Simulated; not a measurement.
# YOs2Si2, r2SCAN: a self-consistent calculation at fixed positions

Program: an electronic-structure code (development build), plane waves with its own PAW datasets. The cell is strained, with displaced atoms. It was generated, and needn't be a real material.

## Input

Lengths are in Å, energies in eV and positions fractional. Keys for the starting density, mixing and convergence are left out.

```yaml
crystal:
  lattice:
    - [0.03076, 3.985066, 0.020351]
    - [4.160565, 0.03076, -0.010701]
    - [2.1082, 1.984069, -4.846644]
  atoms:
    - { symbol: "Y", position: [0.979799, 0.989863, 0.991469] }
    - { symbol: Os, position: [0.718398, 0.247761, 0.514858] }
    - { symbol: Os, position: [0.245896, 0.751246, 0.468072] }
    - { symbol: Si, position: [0.327336, 0.321847, 0.277854] }
    - { symbol: Si, position: [0.603682, 0.583192, 0.742893] }
kpoints:
  mp_grid: { grid: [5, 5, 4], shift: [0.5, 0.0, 0.5] }
magnetization:
  spin_polarized: false
scf:
  occupations: { method: fermi_dirac }
  lower_state_search: "off"
hamiltonian:
  pseudopotentials: { kind: paw }
  xc: r2scan
basis:
  ecutwfc: 500
```

## Result

- Free energy: -27936.1503 eV per cell, -5587.2301 eV per atom (its zero depends on the PAW datasets)
- Energy extrapolated to zero smearing: -27936.1069 eV per cell
- Valence electrons: 51
- k-points at the start of the run: 50
- Spin: not polarised

Electrons near each atom are the smooth valence density's integral over a sphere (radii in Å: Y 1.40, Os 1.40, Si 1.40). The spheres may overlap, only waves up to 11 Å⁻¹ are summed, and the values aren't ionic charges.

| Atom | Electrons |
|---|---|
| Y 1 | 8.89 |
| Os 2 | 15.43 |
| Os 3 | 15.39 |
| Si 4 | 4.57 |
| Si 5 | 4.28 |

Long-wave Fourier components of the smooth valence density, as its integral over the cell times exp(-iG·r), in electrons:

| h k l | d, Å | Re | Im |
|---|---|---|---|
| 0 0 1 | 4.851 | -18.0 | -0.91 |
| 0 1 1 | 3.831 | 7.38 | 0.40 |
| 0 1 0 | 3.816 | 4.53 | -0.33 |
| 1 0 0 | 3.699 | 2.30 | 0.11 |
| 1 0 1 | 3.673 | 2.63 | 0.57 |
| 1 1 1 | 2.900 | -10.8 | -0.80 |
| 1 -1 0 | 2.856 | -10.4 | -1.79 |
| 0 1 2 | 2.560 | 1.02 | 0.48 |
| 0 1 -1 | 2.547 | 2.81 | 0.55 |
| 1 0 -1 | 2.524 | 8.58 | 0.78 |
| 1 0 2 | 2.499 | 7.88 | 1.70 |
| 1 1 0 | 2.493 | 18.4 | 2.34 |
| 1 1 2 | 2.485 | 17.7 | 4.23 |
| 1 -1 -1 | 2.473 | 17.9 | 0.87 |

This state isn't known to be the ground state.
